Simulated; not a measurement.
# Bi2S4Sn, PBE: a self-consistent calculation at fixed positions

Program: an electronic-structure code (development build), plane waves with its own PAW datasets. The cell is a known structure type with other elements put in, then strained and with its atoms displaced. It was generated, and needn't be a real material.

## Input

Lengths are in Å, energies in eV and positions fractional. Keys for the starting density, mixing and convergence are left out.

```yaml
crystal:
  lattice:
    - [0.003934, 5.759778, 0.000943]
    - [5.760934, 0.003934, -0.003378]
    - [2.885812, 2.880913, -5.765468]
  atoms:
    - { symbol: Bi, position: [0.501623, 0.492982, 0.009287] }
    - { symbol: Bi, position: [0.264857, 0.765016, 0.500145] }
    - { symbol: S, position: [0.873192, 0.313379, 0.790723] }
    - { symbol: S, position: [0.711198, 0.669799, 0.206659] }
    - { symbol: S, position: [0.340504, 0.919555, 0.791192] }
    - { symbol: S, position: [0.111719, 0.124011, 0.213795] }
    - { symbol: Sn, position: [0.745707, 0.24095, 0.511891] }
kpoints:
  mp_grid: { grid: [4, 4, 3], shift: [0.5, 0.5, 0.5] }
magnetization:
  spin_polarized: false
scf:
  occupations: { method: fermi_dirac }
  lower_state_search: "off"
hamiltonian:
  pseudopotentials: { kind: paw }
  xc: pbe
basis:
  ecutwfc: 420
```

## Result

- Free energy: -34425.1192 eV per cell, -4917.8742 eV per atom (its zero depends on the PAW datasets)
- Energy extrapolated to zero smearing: -34425.0532 eV per cell
- Valence electrons: 68
- k-points at the start of the run: 24
- Spin: not polarised

Electrons near each atom are the smooth valence density's integral over a sphere (radii in Å: Bi 1.40, S 1.32, Sn 1.40). The spheres may overlap, only waves up to 11 Å⁻¹ are summed, and the values aren't ionic charges.

| Atom | Electrons |
|---|---|
| Bi 1 | 12.81 |
| Bi 2 | 12.69 |
| S 3 | 5.28 |
| S 4 | 5.24 |
| S 5 | 5.29 |
| S 6 | 5.29 |
| Sn 7 | 12.26 |

Long-wave Fourier components of the smooth valence density, as its integral over the cell times exp(-iG·r), in electrons:

| h k l | d, Å | Re | Im |
|---|---|---|---|
| 0 0 1 | 5.764 | -6.74 | 0.15 |
| 0 1 1 | 5.156 | -9.06 | 0.80 |
| 1 0 0 | 5.153 | -9.81 | 0.71 |
| 1 0 1 | 5.152 | -8.32 | -0.12 |
| 0 1 0 | 5.151 | -6.53 | -1.37 |
| 1 1 1 | 4.076 | -9.32 | 1.72 |
| 1 -1 0 | 4.070 | -9.44 | -1.38 |
| 1 1 2 | 3.329 | 27.3 | 8.49 |
| 1 1 0 | 3.327 | 25.0 | -11.9 |
| 1 -1 -1 | 3.327 | 26.4 | 11.6 |
| 1 -1 1 | 3.323 | 25.9 | -13.5 |
| 0 1 2 | 3.199 | -9.17 | 1.73 |
| 1 0 -1 | 3.197 | -7.57 | 0.69 |
| 1 0 2 | 3.196 | -9.03 | 0.41 |

This state isn't known to be the ground state.
